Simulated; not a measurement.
# F3KCa, HSE06: a self-consistent calculation at fixed positions

Program: an electronic-structure code (development build), plane waves with its own PAW datasets. The cell is a known structure type with other elements put in, at an estimated volume. It was generated, and needn't be a real material.

## Input

Lengths are in Å, energies in eV and positions fractional. Keys for the starting density, mixing and convergence are left out.

```yaml
crystal:
  lattice:
    - [4.329793, 0.0, 0.0]
    - [0.0, 4.329793, 0.0]
    - [0.0, 0.0, 4.329793]
  atoms:
    - { symbol: F, position: [0.0, 0.5, 0.5] }
    - { symbol: F, position: [0.5, 0.0, 0.5] }
    - { symbol: F, position: [0.5, 0.5, 0.0] }
    - { symbol: K, position: [0.0, 0.0, 0.0] }
    - { symbol: Ca, position: [0.5, 0.5, 0.5] }
kpoints:
  mp_grid: { grid: [3, 3, 3], shift: [0, 0, 0] }
magnetization:
  spin_polarized: false
scf:
  occupations: { method: methfessel_paxton, width: 0.0535 }
hamiltonian:
  pseudopotentials: { kind: paw }
  xc: hse06
basis:
  ecutwfc: 420
```

## Result

The hybrid ran on the mesh above. Its free energy and density were then corrected to a 4×4×4 mesh, by adding the change that a PBE run showed between the two meshes.

- Free energy: -5789.6977 eV per cell, -1157.9395 eV per atom (its zero depends on the PAW datasets)
- Valence electrons: 40
- k-points at the start of the run: 4
- Spin: not polarised

Electrons near each atom are the smooth valence density's integral over a sphere (radii in Å: F 0.96, K 1.40, Ca 1.40). The spheres may overlap, only waves up to 11 Å⁻¹ are summed, and the values aren't ionic charges.

| Atom | Electrons |
|---|---|
| F 1 | 6.77 |
| F 2 | 6.77 |
| F 3 | 6.77 |
| K 4 | 7.79 |
| Ca 5 | 8.87 |

Long-wave Fourier components of the smooth valence density, as its integral over the cell times exp(-iG·r), in electrons:

| h k l | d, Å | Re | Im |
|---|---|---|---|
| 0 0 1 | 4.330 | -7.12 | 0.00 |
| 0 1 0 | 4.330 | -7.12 | 0.00 |
| 1 0 0 | 4.330 | -7.12 | 0.00 |
| 0 1 1 | 3.062 | 5.26 | 0.00 |
| 0 1 -1 | 3.062 | 5.26 | 0.00 |
| 1 0 1 | 3.062 | 5.26 | 0.00 |
| 1 0 -1 | 3.062 | 5.26 | 0.00 |
| 1 1 0 | 3.062 | 5.26 | 0.00 |
| 1 -1 0 | 3.062 | 5.26 | 0.00 |
| 1 1 1 | 2.500 | 14.3 | 0.00 |
| 1 1 -1 | 2.500 | 14.3 | 0.00 |
| 1 -1 1 | 2.500 | 14.3 | 0.00 |
| 1 -1 -1 | 2.500 | 14.3 | 0.00 |
| 0 0 2 | 2.165 | 20.6 | 0.00 |

This state isn't known to be the ground state.
